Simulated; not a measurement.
# Ga4Se4, a composed functional: a self-consistent calculation at fixed positions

Program: an electronic-structure code (development build), plane waves with its own PAW datasets. The cell matches entry 1530863 of the Crystallography Open Database, at 0.962 times its volume per atom.

## Input

Lengths are in Å, energies in eV and positions fractional. Keys for the starting density, mixing and convergence are left out.

```yaml
crystal:
  lattice:
    - [3.70204712, 0.0, 0.0]
    - [-1.85102356, 3.20607152, 0.0]
    - [0.0, 0.0, 15.71642403]
  atoms:
    - { symbol: Ga, position: [0.3333, 0.6667, 0.9] }
    - { symbol: Ga, position: [0.6666, 0.3333, 0.4] }
    - { symbol: Ga, position: [0.3333, 0.6667, 0.6] }
    - { symbol: Ga, position: [0.6667, 0.3334, 0.1] }
    - { symbol: Se, position: [0.3333, 0.6667, 0.177] }
    - { symbol: Se, position: [0.6666, 0.3333, 0.677] }
    - { symbol: Se, position: [0.3333, 0.6667, 0.323] }
    - { symbol: Se, position: [0.6667, 0.3334, 0.823] }
kpoints:
  mp_grid: { grid: [6, 6, 2], shift: [0.0, 0.0, 0.5] }
magnetization:
  spin_polarized: false
scf:
  occupations: { method: fermi_dirac }
  lower_state_search: "off"
hamiltonian:
  pseudopotentials: { kind: paw }
  xc: { exchange: { rpw86: 0.7, pbe: 0.3 }, correlation: pbe }
basis:
  ecutwfc: 420
```

## Result

- Free energy: -37186.5142 eV per cell, -4648.3143 eV per atom (its zero depends on the PAW datasets)
- Energy extrapolated to zero smearing: -37186.4934 eV per cell
- Valence electrons: 116
- k-points at the start of the run: 21
- Spin: not polarised

Electrons near each atom are the smooth valence density's integral over a sphere (radii in Å: Ga 1.40, Se 1.40). The spheres may overlap, only waves up to 11 Å⁻¹ are summed, and the values aren't ionic charges.

| Atom | Electrons |
|---|---|
| Ga 1 | 12.10 |
| Ga 2 | 12.10 |
| Ga 3 | 12.10 |
| Ga 4 | 12.10 |
| Se 5 | 15.34 |
| Se 6 | 15.34 |
| Se 7 | 15.34 |
| Se 8 | 15.34 |

Long-wave Fourier components of the smooth valence density, as its integral over the cell times exp(-iG·r), in electrons:

| h k l | d, Å | Re | Im |
|---|---|---|---|
| 0 0 2 | 7.858 | -21.2 | 0.00 |
| 0 0 4 | 3.929 | -46.2 | 0.00 |
| 0 1 0 | 3.206 | -41.5 | 0.01 |
| 1 0 0 | 3.206 | -41.5 | -0.01 |
| 1 -1 0 | 3.206 | -41.5 | -0.01 |
| 0 1 1 | 3.141 | 15.9 | 0.00 |
| 0 1 -1 | 3.141 | -15.9 | 0.01 |
| 1 0 1 | 3.141 | -15.9 | 0.00 |
| 1 0 -1 | 3.141 | 15.9 | 0.01 |
| 1 -1 1 | 3.141 | 15.9 | 0.00 |
| 1 -1 -1 | 3.141 | -15.9 | 0.00 |
| 0 1 2 | 2.969 | 7.47 | 0.00 |
| 0 1 -2 | 2.969 | 7.47 | 0.00 |
| 1 0 2 | 2.969 | 7.47 | 0.00 |

This state isn't known to be the ground state.
